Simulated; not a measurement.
# GaMn, r2SCAN: a self-consistent calculation at fixed positions

Program: an electronic-structure code (development build), plane waves with its own PAW datasets. The system is an isolated atom, molecule or cluster in a periodic box.

## Input

Lengths are in Å, energies in eV and positions fractional. Keys for the starting density, mixing and convergence are left out.

```yaml
crystal:
  lattice:
    - [14.056932, 0.0, 0.0]
    - [0.0, 9.511797, 0.0]
    - [0.0, 0.0, 11.830806]
  atoms:
    - { symbol: Ga, position: [0.101283, 0.975242, 0.185532] }
    - { symbol: Mn, position: [0.893351, 0.987688, 0.254137] }
kpoints:
  mp_grid: { grid: [1, 1, 1], shift: [0.0, 0.0, 0.0] }
magnetization:
  spin_polarized: false
scf:
  occupations: { method: fermi_dirac }
  lower_state_search: "off"
hamiltonian:
  pseudopotentials: { kind: paw }
  xc: r2scan
basis:
  ecutwfc: 500
```

## Result

- Free energy: -7684.3541 eV per cell, -3842.1770 eV per atom (its zero depends on the PAW datasets)
- Energy extrapolated to zero smearing: -7684.2059 eV per cell
- Valence electrons: 28
- k-points at the start of the run: 1
- Spin: not polarised

Electrons near each atom are the smooth valence density's integral over a sphere (radii in Å: Ga 1.40, Mn 1.40). The spheres may overlap, only waves up to 11 Å⁻¹ are summed, and the values aren't ionic charges.

| Atom | Electrons |
|---|---|
| Ga 1 | 11.48 |
| Mn 2 | 13.78 |

Long-wave Fourier components of the smooth valence density, as its integral over the cell times exp(-iG·r), in electrons:

| h k l | d, Å | Re | Im |
|---|---|---|---|
| 1 0 0 | 14.057 | 21.7 | 1.66 |
| 0 0 1 | 11.831 | 4.57 | -26.1 |
| 0 1 0 | 9.512 | 26.5 | 3.02 |
| 1 0 1 | 9.052 | 5.76 | -23.4 |
| 1 0 -1 | 9.052 | 1.40 | 17.2 |
| 1 1 0 | 7.878 | 21.1 | 3.97 |
| 1 -1 0 | 7.878 | 20.2 | -0.75 |
| 0 1 1 | 7.413 | 7.11 | -24.1 |
| 0 1 -1 | 7.413 | 1.53 | 25.5 |
| 2 0 0 | 7.029 | 6.77 | 2.23 |
| 1 1 1 | 6.557 | 8.13 | -22.0 |
| 1 1 -1 | 6.557 | -0.44 | 17.3 |
| 1 -1 1 | 6.557 | 2.88 | -22.5 |
| 1 -1 -1 | 6.557 | 3.02 | 15.5 |

A later search on this cell and these settings reached a state 194 meV per atom lower, so the state above isn't the ground state.
